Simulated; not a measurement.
# CuS6TeBa2, a composed functional: a self-consistent calculation at fixed positions

Program: an electronic-structure code (development build), plane waves with its own PAW datasets. The cell is a known structure type with other elements put in, then strained and with its atoms displaced. It was generated, and needn't be a real material.

## Input

Lengths are in Å, energies in eV and positions fractional. Keys for the starting density, mixing and convergence are left out.

```yaml
crystal:
  lattice:
    - [-0.062987, 6.374337, -0.008516]
    - [6.202437, -0.062987, -0.001391]
    - [3.070801, 3.162258, -4.994267]
  atoms:
    - { symbol: Cu, position: [0.015631, 0.038965, 0.9706] }
    - { symbol: S, position: [0.267322, 0.26071, 0.976974] }
    - { symbol: S, position: [0.244884, 0.770946, 0.015681] }
    - { symbol: S, position: [0.733783, 0.740074, 0.002607] }
    - { symbol: S, position: [0.731201, 0.250421, 0.986757] }
    - { symbol: Te, position: [0.509816, 0.529522, 0.996427] }
    - { symbol: S, position: [0.28243, 0.272295, 0.430993] }
    - { symbol: S, position: [0.731774, 0.723278, 0.551286] }
    - { symbol: Ba, position: [0.762158, 0.272809, 0.485403] }
    - { symbol: Ba, position: [0.262802, 0.741162, 0.490055] }
kpoints:
  mp_grid: { grid: [4, 4, 4], shift: [0.0, 0.5, 0.5] }
magnetization:
  spin_polarized: false
scf:
  occupations: { method: fermi_dirac }
  lower_state_search: "off"
hamiltonian:
  pseudopotentials: { kind: paw }
  xc: { exchange: { rpbe: 0.45, b88: 0.55 }, correlation: pbe }
basis:
  ecutwfc: 420
```

## Result

- Free energy: -30995.4136 eV per cell, -3099.5414 eV per atom (its zero depends on the PAW datasets)
- Energy extrapolated to zero smearing: -30995.3458 eV per cell
- Valence electrons: 91
- k-points at the start of the run: 32
- Spin: not polarised

Electrons near each atom are the smooth valence density's integral over a sphere (radii in Å: Cu 1.40, S 1.32, Te 1.40, Ba 1.40). The spheres may overlap, only waves up to 11 Å⁻¹ are summed, and the values aren't ionic charges.

| Atom | Electrons |
|---|---|
| Cu 1 | 18.88 |
| S 2 | 5.59 |
| S 3 | 5.59 |
| S 4 | 6.03 |
| S 5 | 5.61 |
| Te 6 | 15.44 |
| S 7 | 5.66 |
| S 8 | 5.60 |
| Ba 9 | 7.38 |
| Ba 10 | 7.40 |

Long-wave Fourier components of the smooth valence density, as its integral over the cell times exp(-iG·r), in electrons:

| h k l | d, Å | Re | Im |
|---|---|---|---|
| 1 0 1 | 5.378 | 0.81 | 1.87 |
| 1 0 0 | 5.365 | 1.21 | -0.84 |
| 0 1 1 | 5.268 | 5.04 | 0.81 |
| 0 1 0 | 5.266 | 1.16 | -1.81 |
| 0 0 1 | 4.989 | 25.9 | 2.43 |
| 1 -1 0 | 4.490 | 25.1 | 2.64 |
| 1 1 1 | 4.401 | 24.6 | -5.06 |
| 1 -1 1 | 3.340 | 26.5 | 6.33 |
| 1 -1 -1 | 3.335 | 27.4 | -1.14 |
| 1 1 2 | 3.304 | 27.0 | -2.65 |
| 1 1 0 | 3.297 | 25.9 | -8.27 |
| 2 0 1 | 3.187 | 26.4 | -3.20 |
| 0 2 1 | 3.101 | 24.5 | -6.95 |
| 1 0 2 | 2.952 | 6.68 | 4.23 |

This state isn't known to be the ground state.
